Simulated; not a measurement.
# SY, r2SCAN: a self-consistent calculation at fixed positions

Program: an electronic-structure code (development build), plane waves with its own PAW datasets. The cell is a known structure type with other elements put in, at an estimated volume. It was generated, and needn't be a real material.

## Input

Lengths are in Å, energies in eV and positions fractional. Keys for the starting density, mixing and convergence are left out.

```yaml
crystal:
  lattice:
    - [0.0, 2.787574, 2.787574]
    - [2.787574, 0.0, 2.787574]
    - [2.787574, 2.787574, 0.0]
  atoms:
    - { symbol: S, position: [0.5, 0.5, 0.5] }
    - { symbol: "Y", position: [0.0, 0.0, 0.0] }
kpoints:
  mp_grid: { grid: [6, 6, 6], shift: [0.0, 0.0, 0.0] }
magnetization:
  spin_polarized: false
scf:
  occupations: { method: gaussian, width: 0.0341 }
  lower_state_search: "off"
hamiltonian:
  pseudopotentials: { kind: paw }
  xc: r2scan
basis:
  ecutwfc: 500
```

## Result

- Free energy: -4770.1114 eV per cell, -2385.0557 eV per atom (its zero depends on the PAW datasets)
- Energy extrapolated to zero smearing: -4770.1111 eV per cell
- Valence electrons: 17
- k-points at the start of the run: 16
- Spin: not polarised

Electrons near each atom are the smooth valence density's integral over a sphere (radii in Å: S 1.32, Y 1.40). The spheres may overlap, only waves up to 11 Å⁻¹ are summed, and the values aren't ionic charges.

| Atom | Electrons |
|---|---|
| S 1 | 5.52 |
| Y 2 | 8.91 |

Long-wave Fourier components of the smooth valence density, as its integral over the cell times exp(-iG·r), in electrons:

| h k l | d, Å | Re | Im |
|---|---|---|---|
| 0 0 1 | 3.219 | 2.66 | 0.00 |
| 0 1 0 | 3.219 | 2.66 | 0.00 |
| 1 0 0 | 3.219 | 2.66 | 0.00 |
| 1 1 1 | 3.219 | 2.66 | 0.00 |
| 0 1 1 | 2.788 | 7.11 | 0.00 |
| 1 0 1 | 2.788 | 7.11 | 0.00 |
| 1 1 0 | 2.788 | 7.11 | 0.00 |
| 0 1 -1 | 1.971 | 3.48 | 0.00 |
| 1 0 -1 | 1.971 | 3.48 | 0.00 |
| 1 -1 0 | 1.971 | 3.48 | 0.00 |
| 1 1 2 | 1.971 | 3.48 | 0.00 |
| 1 2 1 | 1.971 | 3.48 | 0.00 |
| 2 1 1 | 1.971 | 3.48 | 0.00 |
| 1 -1 1 | 1.681 | 1.69 | 0.00 |

This state isn't known to be the ground state.
